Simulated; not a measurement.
# Pt2U2Ge2, r2SCAN: a self-consistent calculation at fixed positions

Program: an electronic-structure code (development build), plane waves with its own PAW datasets. The cell matches entry 1525907 of the Crystallography Open Database, at 1.021 times its volume per atom.

## Input

Lengths are in Å, energies in eV and positions fractional. Keys for the starting density, mixing and convergence are left out.

```yaml
crystal:
  lattice:
    - [-2.175287, 3.610371, 3.776539]
    - [4.350573, 0.0, 0.0]
    - [2.175287, 3.610371, -3.776539]
  atoms:
    - { symbol: Pt, position: [0.0357, 0.314, 0.4077] }
    - { symbol: Pt, position: [0.5923, 0.314, 0.9643] }
    - { symbol: U, position: [0.186, 0.686, 0.814] }
    - { symbol: U, position: [0.625, 0.625, 0.375] }
    - { symbol: Ge, position: [0.19, 0.984, 0.222] }
    - { symbol: Ge, position: [0.778, 0.984, 0.81] }
kpoints:
  mp_grid: { grid: [4, 5, 4], shift: [0.0, 0.0, 0.0] }
magnetization:
  spin_polarized: false
scf:
  occupations: { method: gaussian, width: 0.2185 }
  lower_state_search: standard
hamiltonian:
  pseudopotentials: { kind: paw }
  xc: r2scan
basis:
  ecutwfc: 500
```

## Result

- Free energy: -61881.0176 eV per cell, -10313.5029 eV per atom (its zero depends on the PAW datasets)
- Energy extrapolated to zero smearing: -61880.8562 eV per cell
- Valence electrons: 92
- k-points at the start of the run: 27
- Spin: not polarised

Electrons near each atom are the smooth valence density's integral over a sphere (radii in Å: Pt 1.40, U 1.40, Ge 1.40). The spheres may overlap, only waves up to 11 Å⁻¹ are summed, and the values aren't ionic charges.

| Atom | Electrons |
|---|---|
| Pt 1 | 17.22 |
| Pt 2 | 17.22 |
| U 3 | 10.85 |
| U 4 | 10.84 |
| Ge 5 | 13.31 |
| Ge 6 | 13.31 |

Long-wave Fourier components of the smooth valence density, as the integral over the cell of the density times exp(-iG·r), in electrons:

| h k l | d, Å | Re | Im |
|---|---|---|---|
| 1 0 0 | 5.219 | 5.54 | 3.45 |
| 0 0 1 | 5.219 | 5.54 | -3.45 |
| 1 0 -1 | 3.776 | -1.90 | 10.2 |
| 0 1 0 | 3.770 | 3.30 | -9.60 |
| 1 -1 -1 | 3.770 | 3.30 | -9.60 |
| 0 1 1 | 3.727 | 1.33 | 0.00 |
| 1 -1 0 | 3.727 | 1.33 | 0.00 |
| 1 0 1 | 3.610 | -27.6 | 0.00 |
| 2 -1 -1 | 2.652 | 10.1 | -2.66 |
| 0 1 -1 | 2.652 | 10.1 | -2.66 |
| 1 1 0 | 2.652 | 10.1 | -2.66 |
| 1 -1 -2 | 2.652 | 10.1 | -2.66 |
| 2 0 0 | 2.610 | -5.45 | -22.8 |
| 0 0 2 | 2.610 | -5.45 | 22.8 |

This state isn't known to be the ground state.
